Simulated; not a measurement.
# Sn4Cu4Gd3, PBE: a self-consistent calculation at fixed positions

Program: an electronic-structure code (development build), plane waves with its own PAW datasets. The cell matches entry 1525307 of the Crystallography Open Database, at 1.000 times its volume per atom.

## Input

Lengths are in Å, energies in eV and positions fractional. Keys for the starting density, mixing and convergence are left out.

```yaml
crystal:
  lattice:
    - [0.0, 0.0, 4.474542]
    - [0.0, -6.946842, 0.0]
    - [7.369393, 3.473421, -2.237271]
  atoms:
    - { symbol: Sn, position: [0.5, 0.799, 0.0] }
    - { symbol: Sn, position: [0.5, 0.201, 0.0] }
    - { symbol: Cu, position: [0.327, 0.141, 0.654] }
    - { symbol: Cu, position: [0.673, 0.859, 0.346] }
    - { symbol: Cu, position: [0.327, 0.513, 0.654] }
    - { symbol: Cu, position: [0.673, 0.487, 0.346] }
    - { symbol: Gd, position: [0.0, 0.5, 0.0] }
    - { symbol: Gd, position: [0.129, 0.129, 0.258] }
    - { symbol: Gd, position: [0.871, 0.871, 0.742] }
    - { symbol: Sn, position: [0.215, 0.715, 0.43] }
    - { symbol: Sn, position: [0.785, 0.285, 0.57] }
kpoints:
  mp_grid: { grid: [4, 3, 3], shift: [0.5, 0.0, 0.5] }
magnetization:
  spin_polarized: false
scf:
  occupations: { method: fermi_dirac }
  lower_state_search: "off"
hamiltonian:
  pseudopotentials: { kind: paw }
  xc: pbe
basis:
  ecutwfc: 420
```

## Result

- Free energy: -78578.4342 eV per cell, -7143.4940 eV per atom (its zero depends on the PAW datasets)
- Energy extrapolated to zero smearing: -78577.1074 eV per cell
- Valence electrons: 186
- k-points at the start of the run: 12
- Spin: not polarised

Electrons near each atom are the smooth valence density's integral over a sphere (radii in Å: Sn 1.40, Cu 1.40, Gd 1.40). The spheres may overlap, only waves up to 11 Å⁻¹ are summed, and the values aren't ionic charges.

| Atom | Electrons |
|---|---|
| Sn 1 | 12.50 |
| Sn 2 | 12.50 |
| Cu 3 | 18.56 |
| Cu 4 | 18.56 |
| Cu 5 | 18.56 |
| Cu 6 | 18.56 |
| Gd 7 | 15.91 |
| Gd 8 | 15.89 |
| Gd 9 | 15.89 |
| Sn 10 | 12.46 |
| Sn 11 | 12.46 |

Long-wave Fourier components of the smooth valence density, as its integral over the cell times exp(-iG·r), in electrons:

| h k l | d, Å | Re | Im |
|---|---|---|---|
| 0 0 1 | 7.369 | -24.1 | 0.00 |
| 0 1 0 | 6.284 | -4.98 | 0.00 |
| 0 1 -1 | 6.284 | -4.98 | 0.00 |
| 1 0 0 | 4.282 | -15.3 | 0.00 |
| 1 0 -1 | 4.282 | -15.3 | 0.00 |
| 0 1 1 | 4.011 | 11.2 | 0.00 |
| 0 1 -2 | 4.011 | 11.2 | 0.00 |
| 1 1 -1 | 3.762 | 12.0 | 0.00 |
| 1 -1 0 | 3.762 | 12.0 | 0.00 |
| 0 0 2 | 3.685 | -3.29 | 0.00 |
| 0 2 -1 | 3.473 | -4.27 | 0.00 |
| 1 1 0 | 3.350 | -15.4 | 0.00 |
| 1 1 -2 | 3.350 | -15.4 | 0.00 |
| 1 -1 1 | 3.350 | -15.4 | 0.00 |

This state isn't known to be the ground state.
